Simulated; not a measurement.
# Pa, HSE06 with spin-orbit coupling: a self-consistent calculation at fixed positions

Program: an electronic-structure code (development build), plane waves with its own PAW datasets. The cell is a known structure type with other elements put in, then strained and with its atoms displaced. It was generated, and needn't be a real material.

## Input

Lengths are in Å, energies in eV and positions fractional. Keys for the starting density, mixing and convergence are left out.

```yaml
crystal:
  lattice:
    - [-0.001734, 2.414214, 2.410847]
    - [2.412658, -0.002578, 2.411691]
    - [2.415646, 2.418045, -0.005565]
  atoms:
    - { symbol: Pa, position: [0.093635, 0.031978, 0.903575] }
kpoints:
  mp_grid: { grid: [4, 4, 4], shift: [0, 0, 0] }
magnetization:
  noncollinear: true
  spin_orbit: true
scf:
  occupations: { method: methfessel_paxton, width: 0.0659 }
hamiltonian:
  pseudopotentials: { kind: paw_fr }
  xc: hse06
basis:
  ecutwfc: 420
```

## Result

The hybrid ran on the mesh above. Its free energy and density were then corrected to a 6×6×6 mesh, by adding the change that a PBE run showed between the two meshes.

- Free energy: -13684.3153 eV per cell, -13684.3153 eV per atom (its zero depends on the PAW datasets)
- Valence electrons: 13
- k-points at the start of the run: 36
- Spin: spinor wavefunctions, with every site's spin moment under 0.01 μB

Electrons near each atom are the smooth valence density's integral over a sphere (radii in Å: Pa 1.40). The spheres may overlap, only waves up to 11 Å⁻¹ are summed, and the values aren't ionic charges.

| Atom | Electrons |
|---|---|
| Pa 1 | 9.66 |

Long-wave Fourier components of the smooth valence density, as its integral over the cell times exp(-iG·r), in electrons:

| h k l | d, Å | Re | Im |
|---|---|---|---|
| 0 0 1 | 2.794 | 3.18 | 2.20 |
| 0 1 0 | 2.789 | 3.81 | -0.78 |
| 1 0 0 | 2.788 | 3.25 | -2.17 |
| 1 1 1 | 2.785 | 3.83 | -0.71 |
| 1 0 1 | 2.417 | 2.78 | 0.05 |
| 0 1 1 | 2.415 | 2.55 | 1.09 |
| 1 1 0 | 2.414 | 1.93 | -1.95 |
| 0 1 -1 | 1.710 | 0.58 | -0.61 |
| 1 0 -1 | 1.709 | 0.31 | -0.78 |
| 1 1 2 | 1.709 | 0.75 | 0.34 |
| 1 -1 0 | 1.708 | 0.76 | -0.31 |
| 2 1 1 | 1.706 | 0.60 | -0.58 |
| 1 2 1 | 1.706 | 0.77 | -0.31 |
| 1 0 2 | 1.459 | 0.10 | 0.07 |

This state isn't known to be the ground state.
